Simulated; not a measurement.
# Ge8Ir4Ho4, a composed functional: a self-consistent calculation at fixed positions

Program: an electronic-structure code (development build), plane waves with its own PAW datasets. The cell is a known structure type with other elements put in, at an estimated volume. It was generated, and needn't be a real material.

## Input

Lengths are in Å, energies in eV and positions fractional. Keys for the starting density, mixing and convergence are left out.

```yaml
crystal:
  lattice:
    - [0.0, 8.75826, 0.0]
    - [4.319748, 0.0, 0.0]
    - [2.159874, 4.37913, -8.138277]
  atoms:
    - { symbol: Ge, position: [0.42482, 0.42482, 0.15036] }
    - { symbol: Ge, position: [0.57518, 0.57518, 0.84964] }
    - { symbol: Ir, position: [0.60165, 0.35253, 0.29494] }
    - { symbol: Ir, position: [0.10341, 0.35253, 0.29494] }
    - { symbol: Ir, position: [0.39835, 0.64747, 0.70506] }
    - { symbol: Ir, position: [0.89659, 0.64747, 0.70506] }
    - { symbol: Ho, position: [0.20244, 0.20244, 0.59512] }
    - { symbol: Ho, position: [0.79756, 0.79756, 0.40488] }
    - { symbol: Ge, position: [0.07463, 0.57463, 0.85074] }
    - { symbol: Ge, position: [0.92537, 0.42537, 0.14926] }
    - { symbol: Ho, position: [0.23683, 0.0, 0.0] }
    - { symbol: Ho, position: [0.76317, 0.0, 0.0] }
    - { symbol: Ge, position: [0.5486, 0.19925, 0.6015] }
    - { symbol: Ge, position: [0.8499, 0.19925, 0.6015] }
    - { symbol: Ge, position: [0.4514, 0.80075, 0.3985] }
    - { symbol: Ge, position: [0.1501, 0.80075, 0.3985] }
kpoints:
  mp_grid: { grid: [3, 4, 3], shift: [0.0, 0.0, 0.5] }
magnetization:
  spin_polarized: false
scf:
  occupations: { method: fermi_dirac, width: 0.0288 }
  lower_state_search: "off"
hamiltonian:
  pseudopotentials: { kind: paw }
  xc: { exchange: { slater: 0.89, rpw86: 0.11 }, correlation: pbe }
basis:
  ecutwfc: 420
```

## Result

- Free energy: -124308.5716 eV per cell, -7769.2857 eV per atom (its zero depends on the PAW datasets)
- Energy extrapolated to zero smearing: -124308.3207 eV per cell
- Valence electrons: 264
- k-points at the start of the run: 14
- Spin: not polarised

Electrons near each atom are the smooth valence density's integral over a sphere (radii in Å: Ge 1.40, Ir 1.40, Ho 1.40). The spheres may overlap, only waves up to 11 Å⁻¹ are summed, and the values aren't ionic charges.

| Atom | Electrons |
|---|---|
| Ge 1 | 13.08 |
| Ge 2 | 13.08 |
| Ir 3 | 16.14 |
| Ir 4 | 16.14 |
| Ir 5 | 16.14 |
| Ir 6 | 16.14 |
| Ho 7 | 18.98 |
| Ho 8 | 18.98 |
| Ge 9 | 13.25 |
| Ge 10 | 13.25 |
| Ho 11 | 18.84 |
| Ho 12 | 18.84 |
| Ge 13 | 13.22 |
| Ge 14 | 13.22 |
| Ge 15 | 13.22 |
| Ge 16 | 13.22 |

Long-wave Fourier components of the smooth valence density, as its integral over the cell times exp(-iG·r), in electrons:

| h k l | d, Å | Re | Im |
|---|---|---|---|
| 0 0 1 | 8.138 | -22.1 | 0.00 |
| 1 0 0 | 7.713 | 4.89 | 0.00 |
| 1 0 1 | 7.713 | 4.89 | 0.00 |
| 1 0 2 | 4.612 | -0.92 | 0.00 |
| 1 0 -1 | 4.612 | -0.92 | 0.00 |
| 2 0 1 | 4.379 | -20.5 | 0.00 |
| 0 1 0 | 4.175 | -14.7 | 0.00 |
| 0 1 1 | 4.175 | -14.7 | 0.00 |
| 0 0 2 | 4.069 | 0.74 | 0.00 |
| 1 1 1 | 3.874 | 8.73 | 0.00 |
| 1 -1 0 | 3.874 | 8.73 | 0.00 |
| 2 0 0 | 3.856 | -6.55 | 0.00 |
| 2 0 2 | 3.856 | -6.55 | 0.00 |
| 1 1 0 | 3.498 | -2.75 | 0.00 |

This state isn't known to be the ground state.
